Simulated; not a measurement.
# CrO2HHg2Ge2Au2, r2SCAN: a self-consistent calculation at fixed positions

Program: an electronic-structure code (development build), plane waves with its own PAW datasets. The cell is a stack of two films. It was generated, and needn't be a real material.

## Input

Lengths are in Å, energies in eV and positions fractional. Keys for the starting density, mixing and convergence are left out.

```yaml
crystal:
  lattice:
    - [3.637689, -0.031162, -0.023394]
    - [-1.791856, -3.106026, -0.01421]
    - [-0.082699, 0.10575, 13.101396]
  atoms:
    - { symbol: Cr, position: [0.383264, 0.302294, 0.214254] }
    - { symbol: O, position: [0.70863, 0.961054, 0.166036] }
    - { symbol: O, position: [0.703698, 0.958836, 0.028922] }
    - { symbol: H, position: [0.725906, 0.965837, 0.083636] }
    - { symbol: Hg, position: [0.29247, 0.378275, 0.395678] }
    - { symbol: Hg, position: [0.618834, 0.035081, 0.769101] }
    - { symbol: Ge, position: [0.959623, 0.702033, 0.579756] }
    - { symbol: Ge, position: [0.293313, 0.372175, 0.95105] }
    - { symbol: Au, position: [0.966392, 0.711259, 0.300995] }
    - { symbol: Au, position: [0.298468, 0.374255, 0.671488] }
kpoints:
  mp_grid: { grid: [6, 6, 2], shift: [0.0, 0.0, 0.5] }
magnetization:
  spin_polarized: false
scf:
  occupations: { method: fermi_dirac }
  lower_state_search: "off"
hamiltonian:
  pseudopotentials: { kind: paw }
  xc: r2scan
basis:
  ecutwfc: 500
```

## Result

- Free energy: -67106.3356 eV per cell, -6710.6336 eV per atom (its zero depends on the PAW datasets)
- Energy extrapolated to zero smearing: -67106.2302 eV per cell
- Valence electrons: 133
- k-points at the start of the run: 36
- Spin: not polarised

Electrons near each atom are the smooth valence density's integral over a sphere (radii in Å: Cr 1.40, O 0.95, H 0.66, Hg 1.40, Ge 1.40, Au 1.40). The spheres may overlap, only waves up to 11 Å⁻¹ are summed, and the values aren't ionic charges.

| Atom | Electrons |
|---|---|
| Cr 1 | 14.05 |
| O 2 | 5.80 |
| O 3 | 6.12 |
| H 4 | 2.33 |
| Hg 5 | 19.15 |
| Hg 6 | 19.06 |
| Ge 7 | 13.19 |
| Ge 8 | 12.55 |
| Au 9 | 18.72 |
| Au 10 | 18.57 |

Long-wave Fourier components of the smooth valence density, as its integral over the cell times exp(-iG·r), in electrons:

| h k l | d, Å | Re | Im |
|---|---|---|---|
| 0 0 1 | 13.099 | -14.0 | -3.08 |
| 0 0 2 | 6.550 | -27.1 | 1.02 |
| 0 0 3 | 4.366 | 25.9 | 3.80 |
| 0 0 4 | 3.275 | 5.07 | 8.22 |
| 1 0 0 | 3.166 | -7.58 | -16.8 |
| 0 1 0 | 3.121 | -11.5 | -12.9 |
| 1 -1 0 | 3.119 | 26.6 | 6.34 |
| 1 0 -1 | 3.091 | -11.5 | 19.7 |
| 1 0 1 | 3.064 | -18.1 | 0.44 |
| 0 1 -1 | 3.047 | 10.2 | -15.8 |
| 1 -1 -1 | 3.036 | 9.95 | 29.3 |
| 1 -1 1 | 3.033 | -19.2 | 2.47 |
| 0 1 1 | 3.025 | 21.9 | -0.14 |
| 1 0 -2 | 2.872 | -0.04 | -4.72 |

This state isn't known to be the ground state.
